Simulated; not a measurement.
# P2Ag6O8, a composed functional: a self-consistent calculation at fixed positions

Program: an electronic-structure code (development build), plane waves with its own PAW datasets. The cell matches entry 1010324 of the Crystallography Open Database, at 1.044 times its volume per atom.

## Input

Lengths are in Å, energies in eV and positions fractional. Keys for the starting density, mixing and convergence are left out.

```yaml
crystal:
  lattice:
    - [6.081824, 0.0, 0.0]
    - [0.0, 6.081824, 0.0]
    - [0.0, 0.0, 6.081824]
  atoms:
    - { symbol: P, position: [0.0, 0.0, 0.0] }
    - { symbol: P, position: [0.5, 0.5, 0.5] }
    - { symbol: Ag, position: [0.5, 0.25, 0.0] }
    - { symbol: Ag, position: [0.75, 0.0, 0.5] }
    - { symbol: Ag, position: [0.5, 0.75, 0.0] }
    - { symbol: Ag, position: [0.25, 0.0, 0.5] }
    - { symbol: Ag, position: [0.0, 0.5, 0.25] }
    - { symbol: Ag, position: [0.0, 0.5, 0.75] }
    - { symbol: O, position: [0.345, 0.345, 0.345] }
    - { symbol: O, position: [0.845, 0.155, 0.155] }
    - { symbol: O, position: [0.655, 0.655, 0.345] }
    - { symbol: O, position: [0.155, 0.845, 0.155] }
    - { symbol: O, position: [0.345, 0.655, 0.655] }
    - { symbol: O, position: [0.845, 0.845, 0.845] }
    - { symbol: O, position: [0.655, 0.345, 0.655] }
    - { symbol: O, position: [0.155, 0.155, 0.845] }
kpoints:
  mp_grid: { grid: [3, 3, 3], shift: [0.0, 0.0, 0.0] }
magnetization:
  spin_polarized: false
scf:
  occupations: { method: tetrahedron }
  lower_state_search: "off"
hamiltonian:
  pseudopotentials: { kind: paw }
  xc: { exchange: { b88: 0.15, slater: 0.85 }, correlation: pbe }
basis:
  ecutwfc: 420
```

## Result

- Free energy: -50447.7871 eV per cell, -3152.9867 eV per atom (its zero depends on the PAW datasets)
- Valence electrons: 172
- k-points at the start of the run: 4
- Spin: not polarised

Electrons near each atom are the smooth valence density's integral over a sphere (radii in Å: P 1.39, Ag 1.40, O 0.95). The spheres may overlap, only waves up to 11 Å⁻¹ are summed, and the values aren't ionic charges.

| Atom | Electrons |
|---|---|
| P 1 | 7.98 |
| P 2 | 7.98 |
| Ag 3 | 17.87 |
| Ag 4 | 17.87 |
| Ag 5 | 17.87 |
| Ag 6 | 17.87 |
| Ag 7 | 17.87 |
| Ag 8 | 17.87 |
| O 9 | 5.68 |
| O 10 | 5.68 |
| O 11 | 5.68 |
| O 12 | 5.68 |
| O 13 | 5.68 |
| O 14 | 5.68 |
| O 15 | 5.68 |
| O 16 | 5.68 |

Long-wave Fourier components of the smooth valence density, as its integral over the cell times exp(-iG·r), in electrons:

| h k l | d, Å | Re | Im |
|---|---|---|---|
| 0 1 1 | 4.301 | -12.1 | 0.00 |
| 0 1 -1 | 4.301 | -12.1 | 0.00 |
| 1 0 1 | 4.301 | -12.1 | 0.00 |
| 1 0 -1 | 4.301 | -12.1 | 0.00 |
| 1 1 0 | 4.301 | -12.1 | 0.00 |
| 1 -1 0 | 4.301 | -12.1 | 0.00 |
| 0 0 2 | 3.041 | 15.7 | 0.00 |
| 0 2 0 | 3.041 | 15.7 | 0.00 |
| 2 0 0 | 3.041 | 15.7 | 0.00 |
| 0 1 2 | 2.720 | 46.8 | 0.00 |
| 0 1 -2 | 2.720 | 46.8 | 0.00 |
| 0 2 1 | 2.720 | -46.8 | 0.00 |
| 0 2 -1 | 2.720 | -46.8 | 0.00 |
| 1 0 2 | 2.720 | -46.8 | 0.00 |

This state isn't known to be the ground state.
